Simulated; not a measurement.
# K4ZnP2, r2SCAN: a self-consistent calculation at fixed positions

Program: an electronic-structure code (development build), plane waves with its own PAW datasets. The cell is a known structure type with other elements put in, at an estimated volume. It was generated, and needn't be a real material.

## Input

Lengths are in Å, energies in eV and positions fractional. Keys for the starting density, mixing and convergence are left out.

```yaml
crystal:
  lattice:
    - [5.670459, 0.0, 0.0]
    - [2.834835, 4.911444, 0.0]
    - [2.835102, 1.637148, 8.826998]
  atoms:
    - { symbol: K, position: [0.7912, 0.7912, 0.6264] }
    - { symbol: K, position: [0.2088, 0.2088, 0.3736] }
    - { symbol: K, position: [0.61521, 0.61521, 0.15437] }
    - { symbol: K, position: [0.38479, 0.38479, 0.84563] }
    - { symbol: Zn, position: [0.0, 0.0, 0.0] }
    - { symbol: P, position: [0.91465, 0.91465, 0.25605] }
    - { symbol: P, position: [0.08535, 0.08535, 0.74395] }
kpoints:
  mp_grid: { grid: [4, 4, 2], shift: [0.0, 0.0, 0.0] }
magnetization:
  spin_polarized: false
scf:
  occupations: { method: fermi_dirac }
  lower_state_search: "off"
hamiltonian:
  pseudopotentials: { kind: paw }
  xc: r2scan
basis:
  ecutwfc: 500
```

## Result

- Free energy: -11017.5697 eV per cell, -1573.9385 eV per atom (its zero depends on the PAW datasets)
- Energy extrapolated to zero smearing: -11017.5693 eV per cell
- Valence electrons: 58
- k-points at the start of the run: 20
- Spin: not polarised

Electrons near each atom are the smooth valence density's integral over a sphere (radii in Å: K 1.40, Zn 1.40, P 1.39). The spheres may overlap, only waves up to 11 Å⁻¹ are summed, and the values aren't ionic charges.

| Atom | Electrons |
|---|---|
| K 1 | 7.83 |
| K 2 | 7.83 |
| K 3 | 7.83 |
| K 4 | 7.83 |
| Zn 5 | 11.40 |
| P 6 | 4.39 |
| P 7 | 4.39 |

Long-wave Fourier components of the smooth valence density, as its integral over the cell times exp(-iG·r), in electrons:

| h k l | d, Å | Re | Im |
|---|---|---|---|
| 0 0 1 | 8.827 | 8.83 | 0.00 |
| 0 1 0 | 4.829 | 9.88 | 0.00 |
| 1 0 0 | 4.829 | 9.88 | 0.00 |
| 1 1 1 | 4.828 | 9.88 | 0.00 |
| 0 1 1 | 4.605 | 3.47 | 0.00 |
| 1 0 1 | 4.605 | 3.47 | 0.00 |
| 1 1 0 | 4.604 | 3.47 | 0.00 |
| 0 0 2 | 4.413 | -2.07 | 0.00 |
| 0 1 -1 | 3.945 | 0.65 | 0.00 |
| 1 0 -1 | 3.944 | 0.65 | 0.00 |
| 1 1 2 | 3.944 | 0.65 | 0.00 |
| 0 1 2 | 3.601 | 26.1 | 0.00 |
| 1 0 2 | 3.601 | 26.1 | 0.00 |
| 1 1 -1 | 3.601 | 26.1 | 0.00 |

This state isn't known to be the ground state.
